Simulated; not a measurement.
# S16Ce4Ni4, PBE: a self-consistent calculation at fixed positions

Program: an electronic-structure code (development build), plane waves with its own PAW datasets. The cell is a slab in vacuum. It was generated, and needn't be a real material.

## Input

Lengths are in Å, energies in eV and positions fractional. Keys for the starting density, mixing and convergence are left out.

```yaml
crystal:
  lattice:
    - [8.820846, 0.0, 0.0]
    - [1.131928, -4.304824, 0.0]
    - [0.0, 0.0, 29.86274979]
  atoms:
    - { symbol: S, position: [0.364003, 0.32337, 0.28463554] }
    - { symbol: S, position: [0.363834, 0.298301, 0.52483068] }
    - { symbol: S, position: [0.628735, 0.694042, 0.4091567] }
    - { symbol: S, position: [0.635222, 0.705897, 0.64338601] }
    - { symbol: S, position: [0.624824, 0.645203, 0.31088306] }
    - { symbol: S, position: [0.639601, 0.694509, 0.54677336] }
    - { symbol: S, position: [0.364041, 0.357164, 0.42932271] }
    - { symbol: S, position: [0.379115, 0.315791, 0.66671949] }
    - { symbol: Ce, position: [0.749779, 0.110194, 0.47685505] }
    - { symbol: Ce, position: [0.755243, 0.17575, 0.70599274] }
    - { symbol: Ce, position: [0.243583, 0.856048, 0.35986093] }
    - { symbol: Ce, position: [0.223992, 0.905055, 0.58803346] }
    - { symbol: S, position: [0.98139, 0.517054, 0.30902249] }
    - { symbol: S, position: [0.995354, 0.48131, 0.54006667] }
    - { symbol: S, position: [0.993546, 0.492309, 0.40906045] }
    - { symbol: S, position: [0.991901, 0.466554, 0.65285486] }
    - { symbol: S, position: [0.114701, 0.89516, 0.47751027] }
    - { symbol: S, position: [0.104053, 0.946287, 0.71536446] }
    - { symbol: S, position: [0.909194, 0.063049, 0.35041946] }
    - { symbol: S, position: [0.866205, 0.08234, 0.5880158] }
    - { symbol: Ni, position: [0.443833, 0.730724, 0.47463597] }
    - { symbol: Ni, position: [0.432085, 0.806222, 0.71432865] }
    - { symbol: Ni, position: [0.548933, 0.246554, 0.35720828] }
    - { symbol: Ni, position: [0.549293, 0.27316, 0.5969663] }
kpoints:
  mp_grid: { grid: [2, 4, 1], shift: [0.5, 0.0, 0.0] }
magnetization:
  spin_polarized: false
scf:
  occupations: { method: fermi_dirac }
  lower_state_search: "off"
hamiltonian:
  pseudopotentials: { kind: paw }
  xc: pbe
efield:
  axis: 3
  dipole_correction: true
  amplitude: 0.129
basis:
  ecutwfc: 420
```

## Result

- Free energy: -64094.2530 eV per cell, -2670.5939 eV per atom (its zero depends on the PAW datasets)
- Energy extrapolated to zero smearing: -64093.4083 eV per cell
- Valence electrons: 216
- k-points at the start of the run: 4
- Spin: not polarised

Electrons near each atom are the smooth valence density's integral over a sphere (radii in Å: S 1.32, Ce 1.40, Ni 1.38). The spheres may overlap, only waves up to 11 Å⁻¹ are summed, and the values aren't ionic charges.

| Atom | Electrons |
|---|---|
| S 1 | 4.93 |
| S 2 | 5.09 |
| S 3 | 5.09 |
| S 4 | 5.09 |
| S 5 | 4.91 |
| S 6 | 5.08 |
| S 7 | 5.14 |
| S 8 | 5.07 |
| Ce 9 | 9.10 |
| Ce 10 | 9.17 |
| Ce 11 | 9.11 |
| Ce 12 | 9.11 |
| S 13 | 4.91 |
| S 14 | 4.95 |
| S 15 | 4.95 |
| S 16 | 4.94 |
| S 17 | 4.98 |
| S 18 | 4.98 |
| S 19 | 4.99 |
| S 20 | 4.99 |
| Ni 21 | 17.20 |
| Ni 22 | 16.99 |
| Ni 23 | 17.08 |
| Ni 24 | 17.13 |

Long-wave Fourier components of the smooth valence density, as its integral over the cell times exp(-iG·r), in electrons:

| h k l | d, Å | Re | Im |
|---|---|---|---|
| 0 0 1 | 29.863 | -144 | 13.8 |
| 0 0 2 | 14.931 | 12.3 | -2.35 |
| 0 0 3 | 9.954 | 45.3 | -14.3 |
| 1 0 0 | 8.531 | -53.4 | -1.40 |
| 1 0 1 | 8.203 | 34.5 | -6.02 |
| 1 0 -1 | 8.203 | 36.3 | 5.44 |
| 0 0 4 | 7.466 | -12.1 | 4.19 |
| 1 0 2 | 7.407 | -0.05 | 1.54 |
| 1 0 -2 | 7.407 | -5.43 | 0.07 |
| 1 0 3 | 6.478 | -14.8 | 12.3 |
| 1 0 -3 | 6.478 | -5.82 | -3.84 |
| 0 0 5 | 5.973 | -23.0 | 19.3 |
| 1 0 4 | 5.618 | 5.27 | -15.2 |
| 1 0 -4 | 5.618 | -2.68 | -2.12 |

This state isn't known to be the ground state.
